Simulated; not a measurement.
# PdLi2O2, PBE with spin-orbit coupling: a self-consistent calculation at fixed positions

Program: an electronic-structure code (development build), plane waves with its own PAW datasets. The cell is strained, with displaced atoms. It was generated, and needn't be a real material.

## Input

Lengths are in Å, energies in eV and positions fractional. Keys for the starting density, mixing and convergence are left out.

```yaml
crystal:
  lattice:
    - [-0.018354, 3.059771, 0.040015]
    - [3.746931, -0.023074, 0.084254]
    - [1.758925, 1.455441, -4.751966]
  atoms:
    - { symbol: Pd, position: [0.014907, 0.005981, 0.028002], spin: 1, spin_axis: [0.33364, 0.27607, -0.90137] }
    - { symbol: Li, position: [0.282545, 0.290354, 0.486325] }
    - { symbol: Li, position: [0.735734, 0.710944, 0.546255] }
    - { symbol: O, position: [0.595855, 0.166897, 0.738773] }
    - { symbol: O, position: [0.37016, 0.867241, 0.269294] }
kpoints:
  mp_grid: { grid: [6, 5, 4], shift: [0.5, 0.5, 0.5] }
magnetization:
  noncollinear: true
  spin_orbit: true
scf:
  occupations: { method: gaussian, width: 0.0358 }
hamiltonian:
  pseudopotentials: { kind: paw_fr }
  xc: pbe
basis:
  ecutwfc: 420
```

## Result

- Free energy: -8519.9235 eV per cell, -1703.9847 eV per atom (its zero depends on the PAW datasets)
- Energy extrapolated to zero smearing: -8519.9235 eV per cell
- Valence electrons: 36
- k-points at the start of the run: 120
- Spin: spinor wavefunctions, with every site's spin moment under 0.01 μB

Electrons near each atom are the smooth valence density's integral over a sphere (radii in Å: Pd 1.40, Li 1.40, O 0.95). The spheres may overlap, only waves up to 11 Å⁻¹ are summed, and the values aren't ionic charges.

| Atom | Electrons |
|---|---|
| Pd 1 | 17.86 |
| Li 2 | 3.65 |
| Li 3 | 3.43 |
| O 4 | 5.71 |
| O 5 | 5.77 |

Long-wave Fourier components of the smooth valence density, as the integral over the cell of the density times exp(-iG·r), in electrons:

| h k l | d, Å | Re | Im |
|---|---|---|---|
| 0 0 1 | 4.809 | 9.11 | -2.09 |
| 0 1 0 | 3.543 | 17.6 | -1.12 |
| 0 1 1 | 3.438 | 19.7 | -3.63 |
| 1 0 0 | 2.938 | 4.16 | -1.75 |
| 1 0 1 | 2.893 | 5.79 | -3.41 |
| 0 1 -1 | 2.491 | 4.30 | 2.05 |
| 0 0 2 | 2.405 | 4.59 | -3.56 |
| 1 -1 0 | 2.384 | 5.55 | -2.25 |
| 0 1 2 | 2.383 | 3.47 | -2.71 |
| 1 1 1 | 2.354 | 4.61 | -3.13 |
| 1 0 -1 | 2.243 | 14.9 | 1.50 |
| 1 0 2 | 2.184 | 14.3 | -3.51 |
| 1 1 0 | 2.156 | 5.92 | -0.88 |
| 1 -1 1 | 2.143 | 7.21 | -0.99 |

This state isn't known to be the ground state.
